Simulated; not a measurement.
# Ca2Si4O10, a composed functional: a self-consistent calculation at fixed positions

Program: an electronic-structure code (development build), plane waves with its own PAW datasets. The cell is strained, with displaced atoms. It was generated, and needn't be a real material.

## Input

Lengths are in Å, energies in eV and positions fractional. Keys for the starting density, mixing and convergence are left out.

```yaml
crystal:
  lattice:
    - [-6.673796, 0.043244, -0.028521]
    - [-1.232347, -4.361017, 3.082341]
    - [-1.287809, 4.222221, 2.858808]
  atoms:
    - { symbol: Ca, position: [0.730953, 0.863184, 0.723924] }
    - { symbol: Ca, position: [0.226718, 0.157192, 0.321794] }
    - { symbol: Si, position: [0.494578, 0.497988, 0.012509] }
    - { symbol: Si, position: [0.963139, 0.540323, 0.99794] }
    - { symbol: Si, position: [0.249796, 0.819181, 0.668454] }
    - { symbol: Si, position: [0.746332, 0.179129, 0.302272] }
    - { symbol: O, position: [0.235875, 0.4685, 0.089286] }
    - { symbol: O, position: [0.721613, 0.533573, 0.980114] }
    - { symbol: O, position: [0.064086, 0.127612, 0.774162] }
    - { symbol: O, position: [0.430893, 0.738699, 0.347059] }
    - { symbol: O, position: [0.896814, 0.892046, 0.214338] }
    - { symbol: O, position: [0.600444, 0.285089, 0.608883] }
    - { symbol: O, position: [0.633391, 0.187623, 0.100489] }
    - { symbol: O, position: [0.917561, 0.344548, 0.272828] }
    - { symbol: O, position: [0.398488, 0.787795, 0.87198] }
    - { symbol: O, position: [0.144853, 0.615475, 0.703581] }
kpoints:
  mp_grid: { grid: [3, 4, 4], shift: [0.0, 0.0, 0.5] }
magnetization:
  spin_polarized: false
scf:
  occupations: { method: fermi_dirac }
  lower_state_search: "off"
hamiltonian:
  pseudopotentials: { kind: paw }
  xc: { exchange: { b88: 0.15, pbe: 0.85 }, correlation: lyp }
basis:
  ecutwfc: 420
```

## Result

- Free energy: -11883.8986 eV per cell, -742.7437 eV per atom (its zero depends on the PAW datasets)
- Energy extrapolated to zero smearing: -11883.8986 eV per cell
- Valence electrons: 96
- k-points at the start of the run: 24
- Spin: not polarised

Electrons near each atom are the smooth valence density's integral over a sphere (radii in Å: Ca 1.40, Si 1.40, O 0.95). The spheres may overlap, only waves up to 11 Å⁻¹ are summed, and the values aren't ionic charges.

| Atom | Electrons |
|---|---|
| Ca 1 | 8.59 |
| Ca 2 | 8.60 |
| Si 3 | 6.27 |
| Si 4 | 4.91 |
| Si 5 | 7.45 |
| Si 6 | 9.28 |
| O 7 | 5.81 |
| O 8 | 6.09 |
| O 9 | 5.78 |
| O 10 | 5.91 |
| O 11 | 5.97 |
| O 12 | 5.94 |
| O 13 | 6.08 |
| O 14 | 5.91 |
| O 15 | 5.90 |
| O 16 | 6.00 |

Long-wave Fourier components of the smooth valence density, as its integral over the cell times exp(-iG·r), in electrons:

| h k l | d, Å | Re | Im |
|---|---|---|---|
| 1 0 0 | 6.153 | -0.37 | 1.75 |
| 0 1 0 | 5.010 | -1.29 | -1.15 |
| 0 0 1 | 4.771 | 8.50 | -2.38 |
| 1 1 0 | 4.647 | 4.79 | -1.95 |
| 1 0 1 | 4.566 | -1.37 | 1.92 |
| 0 1 -1 | 4.287 | 4.65 | 1.22 |
| 1 -1 1 | 3.572 | 0.22 | -0.31 |
| 1 1 -1 | 3.466 | 2.97 | -0.86 |
| 1 -1 0 | 3.406 | -1.88 | 8.23 |
| 1 0 -1 | 3.284 | 0.41 | 5.81 |
| 1 1 1 | 3.207 | -3.05 | 1.96 |
| 2 0 1 | 3.089 | 11.4 | 0.75 |
| 2 1 0 | 3.077 | -13.7 | 2.10 |
| 2 0 0 | 3.076 | -9.56 | -5.51 |

This state isn't known to be the ground state.
